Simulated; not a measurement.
# ZnGa, r2SCAN: a self-consistent calculation at fixed positions

Program: an electronic-structure code (development build), plane waves with its own PAW datasets. The system is an isolated atom, molecule or cluster in a periodic box.

## Input

Lengths are in Å, energies in eV and positions fractional. Keys for the starting density, mixing and convergence are left out.

```yaml
crystal:
  lattice:
    - [11.932576, 0.0, 0.0]
    - [0.0, 11.932576, 0.0]
    - [0.0, 0.0, 11.932576]
  atoms:
    - { symbol: Zn, position: [0.5, 0.5, 0.414717777], spin: 0.5 }
    - { symbol: Ga, position: [0.5, 0.5, 0.585282223], spin: 0.5 }
kpoints:
  mp_grid: { grid: [1, 1, 1], shift: [0.0, 0.0, 0.0] }
magnetization:
  spin_polarized: true
scf:
  occupations: { method: gaussian, width: 0.0116 }
hamiltonian:
  pseudopotentials: { kind: paw }
  xc: r2scan
basis:
  ecutwfc: 500
```

## Result

- Free energy: -7111.1930 eV per cell, -3555.5965 eV per atom (its zero depends on the PAW datasets)
- Energy extrapolated to zero smearing: -7111.1930 eV per cell
- Valence electrons: 25
- k-points at the start of the run: 1 (the crystal's symmetry wasn't imposed)
- Spin: collinear
- Total spin moment of the cell: about 1.0 μB

Electrons near each atom are the smooth valence density's integral over a sphere (radii in Å: Zn 1.40, Ga 1.40). The spheres may overlap, only waves up to 11 Å⁻¹ are summed, and the values aren't ionic charges. The spin moments are the program's own, from other spheres that don't overlap.

| Atom | Electrons | Spin moment, μB |
|---|---|---|
| Zn 1 | 11.26 | 0.02 |
| Ga 2 | 11.95 | 0.07 |

Long-wave Fourier components of the smooth valence density, as its integral over the cell times exp(-iG·r), in electrons:

| h k l | d, Å | Re | Im |
|---|---|---|---|
| 0 0 1 | 11.933 | -20.8 | 0.52 |
| 0 1 0 | 11.933 | -24.2 | 0.00 |
| 1 0 0 | 11.933 | -24.2 | 0.00 |
| 0 1 1 | 8.438 | 20.3 | -0.50 |
| 0 1 -1 | 8.438 | 20.3 | 0.50 |
| 1 0 1 | 8.438 | 20.3 | -0.50 |
| 1 0 -1 | 8.438 | 20.3 | 0.50 |
| 1 1 0 | 8.438 | 23.7 | 0.00 |
| 1 -1 0 | 8.438 | 23.4 | 0.00 |
| 1 1 1 | 6.889 | -19.8 | 0.50 |
| 1 1 -1 | 6.889 | -19.8 | -0.50 |
| 1 -1 1 | 6.889 | -19.6 | 0.46 |
| 1 -1 -1 | 6.889 | -19.6 | -0.46 |
| 0 0 2 | 5.966 | 10.7 | -0.73 |

This state isn't known to be the ground state.
